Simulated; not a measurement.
# N2Zn2Li2, a composed functional: a self-consistent calculation at fixed positions

Program: an electronic-structure code (development build), plane waves with its own PAW datasets. The cell is disordered. It was generated, and needn't be a real material.

## Input

Lengths are in Å, energies in eV and positions fractional. Keys for the starting density, mixing and convergence are left out.

```yaml
crystal:
  lattice:
    - [5.10209, 0.535123, 0.04538]
    - [0.379017, 3.378647, -0.08581]
    - [-0.546059, -0.524877, 3.752383]
  atoms:
    - { symbol: "N", position: [0.775517, 0.37185, 0.568174] }
    - { symbol: "N", position: [0.920865, 0.091942, 0.181015] }
    - { symbol: Zn, position: [0.996822, 0.822563, 0.671983] }
    - { symbol: Zn, position: [0.224586, 0.389213, 0.155167] }
    - { symbol: Li, position: [0.449183, 0.042132, 0.642234] }
    - { symbol: Li, position: [0.629075, 0.623213, 0.107261] }
kpoints:
  mp_grid: { grid: [4, 6, 5], shift: [0.5, 0.5, 0.0] }
magnetization:
  spin_polarized: false
scf:
  occupations: { method: fermi_dirac }
  lower_state_search: "off"
hamiltonian:
  pseudopotentials: { kind: paw }
  xc: { exchange: r2scan, correlation: pbesol }
basis:
  ecutwfc: 500
```

## Result

- Free energy: -7841.4267 eV per cell, -1306.9044 eV per atom (its zero depends on the PAW datasets)
- Energy extrapolated to zero smearing: -7841.4130 eV per cell
- Valence electrons: 40
- k-points at the start of the run: 60
- Spin: not polarised

Electrons near each atom are the smooth valence density's integral over a sphere (radii in Å: N 1.02, Zn 1.40, Li 1.40). The spheres may overlap, only waves up to 11 Å⁻¹ are summed, and the values aren't ionic charges.

| Atom | Electrons |
|---|---|
| N 1 | 4.76 |
| N 2 | 4.76 |
| Zn 3 | 11.81 |
| Zn 4 | 11.46 |
| Li 5 | 2.91 |
| Li 6 | 3.17 |

Long-wave Fourier components of the smooth valence density, as the integral over the cell of the density times exp(-iG·r), in electrons:

| h k l | d, Å | Re | Im |
|---|---|---|---|
| 1 0 0 | 4.979 | 12.6 | -2.62 |
| 0 0 1 | 3.743 | -0.69 | -1.07 |
| 0 1 0 | 3.284 | -2.06 | -1.51 |
| 1 0 -1 | 3.171 | 3.48 | -9.29 |
| 1 1 0 | 3.023 | 0.86 | 8.38 |
| 1 0 1 | 2.840 | -7.75 | -2.26 |
| 0 1 -1 | 2.676 | 5.85 | -10.6 |
| 1 1 -1 | 2.634 | -1.90 | -4.21 |
| 1 -1 0 | 2.526 | 6.76 | -0.44 |
| 2 0 0 | 2.489 | 0.40 | 0.49 |
| 0 1 1 | 2.303 | -12.6 | 3.02 |
| 2 1 0 | 2.199 | 13.1 | 15.7 |
| 2 0 -1 | 2.191 | -2.94 | -13.1 |
| 1 -1 1 | 2.152 | 17.7 | 4.69 |

This state isn't known to be the ground state.
